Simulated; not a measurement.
# DyMg3, r2SCAN: a self-consistent calculation at fixed positions

Program: an electronic-structure code (development build), plane waves with its own PAW datasets. The cell is a slab in vacuum. It was generated, and needn't be a real material.

## Input

Lengths are in Å, energies in eV and positions fractional. Keys for the starting density, mixing and convergence are left out.

```yaml
crystal:
  lattice:
    - [5.108905, 0.0, 0.0]
    - [2.527331, -4.479014, 0.0]
    - [0.0, 0.0, 20.13388356]
  atoms:
    - { symbol: Dy, position: [0.299973, 0.292599, 0.57782611] }
    - { symbol: Mg, position: [0.29934, 0.25627, 0.42217389] }
    - { symbol: Mg, position: [0.933286, 0.988713, 0.5230185] }
    - { symbol: Mg, position: [0.601376, 0.612446, 0.47326011] }
kpoints:
  mp_grid: { grid: [4, 4, 1], shift: [0.5, 0.5, 0.0] }
magnetization:
  spin_polarized: false
scf:
  occupations: { method: gaussian, width: 0.1598 }
hamiltonian:
  pseudopotentials: { kind: paw }
  xc: r2scan
efield:
  axis: 3
  dipole_correction: true
  amplitude: -0.127
basis:
  ecutwfc: 500
```

## Result

- Free energy: -16390.0835 eV per cell, -4097.5209 eV per atom (its zero depends on the PAW datasets)
- Energy extrapolated to zero smearing: -16389.9658 eV per cell
- Valence electrons: 50
- k-points at the start of the run: 8
- Spin: not polarised

Electrons near each atom are the smooth valence density's integral over a sphere (radii in Å: Dy 1.40, Mg 1.40). The spheres may overlap, only waves up to 11 Å⁻¹ are summed, and the values aren't ionic charges.

| Atom | Electrons |
|---|---|
| Dy 1 | 17.78 |
| Mg 2 | 8.76 |
| Mg 3 | 8.90 |
| Mg 4 | 8.82 |

Long-wave Fourier components of the smooth valence density, as its integral over the cell times exp(-iG·r), in electrons:

| h k l | d, Å | Re | Im |
|---|---|---|---|
| 0 0 1 | 20.134 | -45.7 | 4.40 |
| 0 0 2 | 10.067 | 34.3 | -7.38 |
| 0 0 3 | 6.711 | -19.3 | 8.16 |
| 0 0 4 | 5.034 | 4.74 | -6.77 |
| 0 1 0 | 4.479 | -2.41 | -17.2 |
| 1 0 0 | 4.449 | -6.33 | -14.2 |
| 1 1 0 | 4.426 | -11.4 | 7.19 |
| 0 1 1 | 4.372 | 5.87 | 15.0 |
| 0 1 -1 | 4.372 | -2.07 | 14.1 |
| 1 0 1 | 4.345 | 8.99 | 12.8 |
| 1 0 -1 | 4.345 | 1.91 | 10.5 |
| 1 1 1 | 4.323 | 4.58 | -7.61 |
| 1 1 -1 | 4.323 | 13.6 | -4.19 |
| 0 1 2 | 4.092 | -7.46 | -8.51 |

This state isn't known to be the ground state.
